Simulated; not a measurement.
# BaGd2CrO5, PBE: a self-consistent calculation at fixed positions

Program: an electronic-structure code (development build), plane waves with its own PAW datasets. The cell is a known structure type with other elements put in, at an estimated volume. It was generated, and needn't be a real material.

## Input

Lengths are in Å, energies in eV and positions fractional. Keys for the starting density, mixing and convergence are left out.

```yaml
crystal:
  lattice:
    - [0.0, 5.93667914, 0.0]
    - [3.81933166, 0.0, 0.0]
    - [1.90966583, 2.96834007, -5.88602522]
  atoms:
    - { symbol: Ba, position: [0.0, 0.0, 0.0] }
    - { symbol: Gd, position: [0.7033, 0.2033, 0.5934], spin: 7.0 }
    - { symbol: Gd, position: [0.2967, 0.7967, 0.4066], spin: 7.0 }
    - { symbol: Cr, position: [0.5, 0.5, 0.0], spin: 3.0 }
    - { symbol: O, position: [0.5, 0.0, 0.0] }
    - { symbol: O, position: [0.109, 0.351, 0.298] }
    - { symbol: O, position: [0.593, 0.351, 0.298] }
    - { symbol: O, position: [0.891, 0.649, 0.702] }
    - { symbol: O, position: [0.407, 0.649, 0.702] }
kpoints:
  mp_grid: { grid: [4, 5, 3], shift: [0.0, 0.5, 0.5] }
magnetization:
  spin_polarized: true
scf:
  occupations: { method: fermi_dirac }
hamiltonian:
  pseudopotentials: { kind: paw }
  xc: pbe
basis:
  ecutwfc: 420
```

## Result

- Free energy: -30841.3810 eV per cell, -3426.8201 eV per atom (its zero depends on the PAW datasets)
- Energy extrapolated to zero smearing: -30841.3188 eV per cell
- Valence electrons: 90
- k-points at the start of the run: 31
- Spin: collinear
- Total spin moment of the cell: about 10.2 μB

Electrons near each atom are the smooth valence density's integral over a sphere (radii in Å: Ba 1.40, Gd 1.40, Cr 1.40, O 0.95). The spheres may overlap, only waves up to 11 Å⁻¹ are summed, and the values aren't ionic charges. The spin moments are the program's own, from other spheres that don't overlap.

| Atom | Electrons | Spin moment, μB |
|---|---|---|
| Ba 1 | 7.36 | 0.00 |
| Gd 2 | 15.82 | 6.72 |
| Gd 3 | 15.82 | 6.72 |
| Cr 4 | 13.73 | -2.66 |
| O 5 | 5.80 | -0.06 |
| O 6 | 5.64 | -0.02 |
| O 7 | 5.64 | -0.02 |
| O 8 | 5.64 | -0.02 |
| O 9 | 5.64 | -0.02 |

Long-wave Fourier components of the smooth valence density, as its integral over the cell times exp(-iG·r), in electrons:

| h k l | d, Å | Re | Im |
|---|---|---|---|
| 0 0 1 | 5.886 | -6.71 | 0.00 |
| 1 0 0 | 5.301 | -20.0 | 0.00 |
| 1 0 1 | 5.301 | -20.0 | 0.00 |
| 0 1 0 | 3.633 | -5.80 | 0.00 |
| 0 1 1 | 3.633 | -5.80 | 0.00 |
| 1 0 2 | 3.273 | 7.60 | 0.00 |
| 1 0 -1 | 3.273 | 7.60 | 0.00 |
| 1 -1 0 | 3.212 | -12.4 | 0.00 |
| 1 1 1 | 3.212 | -12.4 | 0.00 |
| 2 0 1 | 2.968 | 19.8 | 0.00 |
| 0 0 2 | 2.943 | 10.2 | 0.00 |
| 1 -1 -1 | 2.820 | 24.0 | 0.00 |
| 1 1 0 | 2.820 | 24.0 | 0.00 |
| 1 1 2 | 2.820 | 24.0 | 0.00 |

This state isn't known to be the ground state.
